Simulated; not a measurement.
# Mn2Sc2O4, PBE with spin-orbit coupling: a self-consistent calculation at fixed positions

Program: an electronic-structure code (development build), plane waves with its own PAW datasets. The cell is a known structure type with other elements put in, at an estimated volume. It was generated, and needn't be a real material.

## Input

Lengths are in Å, energies in eV and positions fractional. Keys for the starting density, mixing and convergence are left out.

```yaml
crystal:
  lattice:
    - [3.230579, 0.0, 0.0]
    - [-1.61529, 2.797764, 0.0]
    - [0.0, 0.0, 11.445377]
  atoms:
    - { symbol: Mn, position: [0.3333, 0.6667, 0.25], spin: 4.5, spin_axis: [0.0, 0.0, 1.0] }
    - { symbol: Mn, position: [0.6666, 0.3333, 0.75], spin: -4.5, spin_axis: [0.0, 0.0, 1.0] }
    - { symbol: Sc, position: [0.0, 0.0, 0.0] }
    - { symbol: Sc, position: [0.0, 0.0, 0.5] }
    - { symbol: O, position: [0.3333, 0.6667, 0.08955] }
    - { symbol: O, position: [0.6666, 0.3333, 0.58955] }
    - { symbol: O, position: [0.3333, 0.6667, 0.41045] }
    - { symbol: O, position: [0.6667, 0.3334, 0.91045] }
kpoints:
  mp_grid: { grid: [6, 6, 2], shift: [0.0, 0.0, 0.0] }
magnetization:
  noncollinear: true
  spin_orbit: true
scf:
  occupations: { method: cold, width: 0.0504 }
hamiltonian:
  pseudopotentials: { kind: paw_fr }
  xc: pbe
basis:
  ecutwfc: 420
```

## Result

- Free energy: -14348.8550 eV per cell, -1793.6069 eV per atom (its zero depends on the PAW datasets)
- Energy extrapolated to zero smearing: -14348.8550 eV per cell
- Valence electrons: 76
- k-points at the start of the run: 72
- Spin: spinor wavefunctions
- Total spin moment of the cell: about (0.0, 0.0, 0.0) μB

Electrons near each atom are the smooth valence density's integral over a sphere (radii in Å: Mn 1.40, Sc 1.40, O 0.95). The spheres may overlap, only waves up to 11 Å⁻¹ are summed, and the values aren't ionic charges. The spin moments are the program's own, under a smooth weight round each atom that overlaps its neighbours', so an atom can show some of a neighbour's spin and they needn't add up to the total.

| Atom | Electrons | Spin moment (x, y, z), μB |
|---|---|---|
| Mn 1 | 14.79 | 0.00, 0.00, 3.46 |
| Mn 2 | 14.79 | 0.00, 0.00, -3.46 |
| Sc 3 | 10.00 | 0.00, 0.00, 0.00 |
| Sc 4 | 10.00 | 0.00, 0.00, 0.00 |
| O 5 | 5.79 | 0.00, 0.00, 0.28 |
| O 6 | 5.79 | 0.00, 0.00, -0.28 |
| O 7 | 5.79 | 0.00, 0.00, 0.28 |
| O 8 | 5.79 | 0.00, 0.00, -0.28 |

Long-wave Fourier components of the smooth valence density, as its integral over the cell times exp(-iG·r), in electrons:

| h k l | d, Å | Re | Im |
|---|---|---|---|
| 0 0 2 | 5.723 | 1.12 | 0.00 |
| 0 0 4 | 2.861 | 21.5 | 0.00 |
| 0 1 0 | 2.798 | -6.58 | 0.00 |
| 1 -1 0 | 2.798 | -6.59 | -0.01 |
| 1 0 0 | 2.798 | -6.59 | 0.00 |
| 0 1 1 | 2.718 | 24.6 | 0.00 |
| 0 1 -1 | 2.718 | -24.6 | 0.00 |
| 1 -1 1 | 2.718 | 24.6 | 0.01 |
| 1 -1 -1 | 2.718 | -24.6 | -0.01 |
| 1 0 1 | 2.718 | -24.6 | -0.01 |
| 1 0 -1 | 2.718 | 24.6 | 0.01 |
| 0 1 2 | 2.514 | 16.4 | 0.00 |
| 0 1 -2 | 2.514 | 16.4 | 0.00 |
| 1 -1 2 | 2.514 | 16.4 | 0.00 |

This state isn't known to be the ground state.
